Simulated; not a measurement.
# Co2, PBE: a self-consistent calculation at fixed positions

Program: an electronic-structure code (development build), plane waves with its own PAW datasets. The cell matches entry 1534891 of the Crystallography Open Database, at 1.194 times its volume per atom.

## Input

Lengths are in Å, energies in eV and positions fractional. Keys for the starting density, mixing and convergence are left out.

```yaml
crystal:
  lattice:
    - [1.814027, 1.814027, 3.628054]
    - [3.628054, 1.814027, 1.814027]
    - [1.814027, 3.628054, 1.814027]
  atoms:
    - { symbol: Co, position: [0.0, 0.0, 0.0], spin: 3.0 }
    - { symbol: Co, position: [0.5, 0.5, 0.5], spin: 3.0 }
kpoints:
  mp_grid: { grid: [8, 8, 8], shift: [0.5, 0.5, 0.5] }
magnetization:
  spin_polarized: true
scf:
  occupations: { method: fermi_dirac }
hamiltonian:
  pseudopotentials: { kind: paw }
  xc: pbe
basis:
  ecutwfc: 420
```

## Result

- Free energy: -10252.2140 eV per cell, -5126.1070 eV per atom (its zero depends on the PAW datasets)
- Energy extrapolated to zero smearing: -10252.1731 eV per cell
- Valence electrons: 34
- k-points at the start of the run: 60
- Spin: collinear
- Total spin moment of the cell: about 3.4 μB

Electrons near each atom are the smooth valence density's integral over a sphere (radii in Å: Co 1.39). The spheres may overlap, only waves up to 11 Å⁻¹ are summed, and the values aren't ionic charges. The spin moments are the program's own, from other spheres that don't overlap.

| Atom | Electrons | Spin moment, μB |
|---|---|---|
| Co 1 | 16.82 | 1.78 |
| Co 2 | 16.82 | 1.78 |

Long-wave Fourier components of the smooth valence density, as its integral over the cell times exp(-iG·r), in electrons:

| h k l | d, Å | Re | Im |
|---|---|---|---|
| 1 0 1 | 2.095 | 19.8 | 0.00 |
| 2 2 2 | 2.095 | 19.8 | 0.00 |
| 0 1 1 | 2.095 | 19.8 | 0.00 |
| 1 1 0 | 2.095 | 19.8 | 0.00 |
| 1 1 2 | 1.814 | 17.4 | 0.00 |
| 1 2 1 | 1.814 | 17.4 | 0.00 |
| 2 1 1 | 1.814 | 17.4 | 0.00 |
| 2 3 3 | 1.283 | 11.4 | 0.00 |
| 0 1 -1 | 1.283 | 11.4 | 0.00 |
| 1 -1 0 | 1.283 | 11.4 | 0.00 |
| 3 2 3 | 1.283 | 11.4 | 0.00 |
| 1 0 -1 | 1.283 | 11.4 | 0.00 |
| 3 3 2 | 1.283 | 11.4 | 0.00 |
| 0 0 2 | 1.094 | 8.49 | 0.00 |

This state isn't known to be the ground state.
